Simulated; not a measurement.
# N, a composed functional: a self-consistent calculation at fixed positions

Program: an electronic-structure code (development build), plane waves with its own PAW datasets. The system is an isolated atom, molecule or cluster in a periodic box.

## Input

Lengths are in Å, energies in eV and positions fractional. Keys for the starting density, mixing and convergence are left out.

```yaml
crystal:
  lattice:
    - [10.021648, 0.0, 0.0]
    - [0.0, 10.196061, 0.0]
    - [0.0, 0.0, 10.06656]
  atoms:
    - { symbol: "N", position: [0.5, 0.5, 0.5], spin: 3.0 }
kpoints:
  mp_grid: { grid: [1, 1, 1], shift: [0, 0, 0] }
magnetization:
  spin_polarized: true
scf:
  occupations: { method: fermi_dirac, width: 0.0184 }
hamiltonian:
  pseudopotentials: { kind: paw }
  xc: { exchange: pbesol, correlation: pbesol, exx: { coeff: 0.095 } }
basis:
  ecutwfc: 420
```

## Result

- Free energy: -373.7750 eV per cell, -373.7750 eV per atom (its zero depends on the PAW datasets)
- Valence electrons: 5
- k-points at the start of the run: 1
- Spin: collinear
- Total spin moment of the cell: about 3.0 μB

Electrons near each atom are the smooth valence density's integral over a sphere (radii in Å: N 1.02). The spheres may overlap, only waves up to 11 Å⁻¹ are summed, and the values aren't ionic charges. The spin moments are the program's own, from other spheres that don't overlap.

| Atom | Electrons | Spin moment, μB |
|---|---|---|
| N 1 | 4.03 | 3.00 |

Long-wave Fourier components of the smooth valence density, as its integral over the cell times exp(-iG·r), in electrons:

| h k l | d, Å | Re | Im |
|---|---|---|---|
| 0 1 0 | 10.196 | -4.79 | 0.00 |
| 0 0 1 | 10.067 | -4.78 | 0.00 |
| 1 0 0 | 10.022 | -4.78 | 0.00 |
| 0 1 1 | 7.163 | 4.58 | 0.00 |
| 0 1 -1 | 7.163 | 4.58 | 0.00 |
| 1 1 0 | 7.147 | 4.58 | 0.00 |
| 1 -1 0 | 7.147 | 4.58 | 0.00 |
| 1 0 1 | 7.102 | 4.58 | 0.00 |
| 1 0 -1 | 7.102 | 4.58 | 0.00 |
| 1 1 1 | 5.828 | -4.39 | 0.00 |
| 1 1 -1 | 5.828 | -4.39 | 0.00 |
| 1 -1 1 | 5.828 | -4.39 | 0.00 |
| 1 -1 -1 | 5.828 | -4.39 | 0.00 |
| 0 2 0 | 5.098 | 4.22 | 0.00 |

This state isn't known to be the ground state.
